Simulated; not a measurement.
# Na2O2Ni, PBEsol: a self-consistent calculation at fixed positions

Program: an electronic-structure code (development build), plane waves with its own PAW datasets. The cell is a known structure type with other elements put in, at an estimated volume. It was generated, and needn't be a real material.

## Input

Lengths are in Å, energies in eV and positions fractional. Keys for the starting density, mixing and convergence are left out.

```yaml
crystal:
  lattice:
    - [0.0, 3.026541, 0.0]
    - [4.449084, 0.0, 0.0]
    - [2.224542, 1.513271, -4.651888]
  atoms:
    - { symbol: Na, position: [0.32, 0.32, 0.36] }
    - { symbol: Na, position: [0.68, 0.68, 0.64] }
    - { symbol: O, position: [0.36, 0.86, 0.28] }
    - { symbol: O, position: [0.64, 0.14, 0.72] }
    - { symbol: Ni, position: [0.0, 0.0, 0.0] }
kpoints:
  mp_grid: { grid: [6, 5, 4], shift: [0.0, 0.0, 0.5] }
magnetization:
  spin_polarized: false
scf:
  occupations: { method: fermi_dirac }
  lower_state_search: "off"
hamiltonian:
  pseudopotentials: { kind: paw }
  xc: pbesol
basis:
  ecutwfc: 420
```

## Result

- Free energy: -9878.9053 eV per cell, -1975.7811 eV per atom (its zero depends on the PAW datasets)
- Energy extrapolated to zero smearing: -9878.8901 eV per cell
- Valence electrons: 48
- k-points at the start of the run: 60
- Spin: not polarised

Electrons near each atom are the smooth valence density's integral over a sphere (radii in Å: Na 1.40, O 0.95, Ni 1.38). The spheres may overlap, only waves up to 11 Å⁻¹ are summed, and the values aren't ionic charges.

| Atom | Electrons |
|---|---|
| Na 1 | 8.61 |
| Na 2 | 8.61 |
| O 3 | 5.60 |
| O 4 | 5.60 |
| Ni 5 | 17.85 |

Long-wave Fourier components of the smooth valence density, as its integral over the cell times exp(-iG·r), in electrons:

| h k l | d, Å | Re | Im |
|---|---|---|---|
| 0 0 1 | 4.652 | 3.84 | 0.00 |
| 0 1 0 | 4.014 | 15.5 | 0.00 |
| 0 1 1 | 4.014 | 15.5 | 0.00 |
| 1 0 0 | 2.878 | 2.13 | 0.00 |
| 1 0 1 | 2.878 | 2.13 | 0.00 |
| 0 1 2 | 2.544 | 17.4 | 0.00 |
| 0 1 -1 | 2.544 | 17.4 | 0.00 |
| 1 1 1 | 2.502 | 16.8 | 0.00 |
| 1 -1 0 | 2.502 | 16.8 | 0.00 |
| 0 0 2 | 2.326 | 2.89 | 0.00 |
| 0 2 1 | 2.224 | 29.3 | 0.00 |
| 1 1 0 | 2.204 | 5.36 | 0.00 |
| 1 1 2 | 2.204 | 5.36 | 0.00 |
| 1 -1 1 | 2.204 | 5.36 | 0.00 |

This state isn't known to be the ground state.
